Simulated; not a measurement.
# Ir5Hf2B8, r2SCAN: a self-consistent calculation at fixed positions

Program: an electronic-structure code (development build), plane waves with its own PAW datasets. The cell is a crystal's, with a point defect. It was generated, and needn't be a real material.

## Input

Lengths are in Å, energies in eV and positions fractional. Keys for the starting density, mixing and convergence are left out.

```yaml
crystal:
  lattice:
    - [7.744676, -0.049854, -0.00975]
    - [-3.915513, 6.721768, -0.069294]
    - [-0.004504, -0.039565, 3.432336]
  atoms:
    - { symbol: Ir, position: [0.100834, 0.348407, 0.296595] }
    - { symbol: Ir, position: [0.769952, 0.084324, 0.758011] }
    - { symbol: Ir, position: [0.660024, 0.745993, 0.224108] }
    - { symbol: Ir, position: [0.923806, 0.679434, 0.742788] }
    - { symbol: Ir, position: [0.328917, 0.245197, 0.756156] }
    - { symbol: Hf, position: [0.337859, 0.662803, 0.729192] }
    - { symbol: Hf, position: [0.654023, 0.325883, 0.279607] }
    - { symbol: B, position: [0.988865, 0.992212, 0.998313] }
    - { symbol: B, position: [0.000588, 0.001176, 0.483862] }
    - { symbol: B, position: [0.39039, 0.449497, 0.262495] }
    - { symbol: B, position: [0.949641, 0.389191, 0.76234] }
    - { symbol: B, position: [0.574019, 0.967427, 0.231312] }
    - { symbol: B, position: [0.594485, 0.562452, 0.731675] }
    - { symbol: B, position: [0.05534, 0.598204, 0.27953] }
    - { symbol: B, position: [0.432479, 0.034176, 0.75745] }
kpoints:
  mp_grid: { grid: [3, 3, 5], shift: [0.5, 0.0, 0.0] }
magnetization:
  spin_polarized: false
scf:
  occupations: { method: methfessel_paxton, width: 0.0124 }
  lower_state_search: "off"
hamiltonian:
  pseudopotentials: { kind: paw }
  xc: r2scan
basis:
  ecutwfc: 500
```

## Result

- Free energy: -92465.6735 eV per cell, -6164.3782 eV per atom (its zero depends on the PAW datasets)
- Energy extrapolated to zero smearing: -92465.6735 eV per cell
- Valence electrons: 161
- k-points at the start of the run: 23
- Spin: not polarised

Electrons near each atom are the smooth valence density's integral over a sphere (radii in Å: Ir 1.40, Hf 1.40, B 1.15). The spheres may overlap, only waves up to 11 Å⁻¹ are summed, and the values aren't ionic charges.

| Atom | Electrons |
|---|---|
| Ir 1 | 16.61 |
| Ir 2 | 16.45 |
| Ir 3 | 16.51 |
| Ir 4 | 16.16 |
| Ir 5 | 16.29 |
| Hf 6 | 24.15 |
| Hf 7 | 23.98 |
| B 8 | 3.09 |
| B 9 | 3.05 |
| B 10 | 3.37 |
| B 11 | 3.16 |
| B 12 | 3.03 |
| B 13 | 3.21 |
| B 14 | 2.92 |
| B 15 | 2.63 |

Long-wave Fourier components of the smooth valence density, as its integral over the cell times exp(-iG·r), in electrons:

| h k l | d, Å | Re | Im |
|---|---|---|---|
| 1 -1 0 | 6.742 | 0.06 | 15.1 |
| 0 1 0 | 6.695 | -23.9 | -6.97 |
| 1 0 0 | 6.667 | -12.4 | 11.7 |
| 1 -2 0 | 3.889 | 20.9 | 2.36 |
| 2 -1 0 | 3.872 | 19.6 | -4.44 |
| 1 1 0 | 3.846 | 5.14 | 14.5 |
| 0 0 1 | 3.432 | -7.13 | 11.8 |
| 2 -2 0 | 3.371 | -31.3 | -7.60 |
| 0 2 0 | 3.348 | -37.0 | -10.3 |
| 2 0 0 | 3.333 | -18.2 | -0.09 |
| 0 1 -1 | 3.082 | 26.5 | -5.57 |
| 1 -1 1 | 3.069 | -4.62 | -3.79 |
| 1 0 -1 | 3.068 | -25.4 | -0.76 |
| 1 -1 -1 | 3.047 | 12.3 | 3.09 |

This state isn't known to be the ground state.
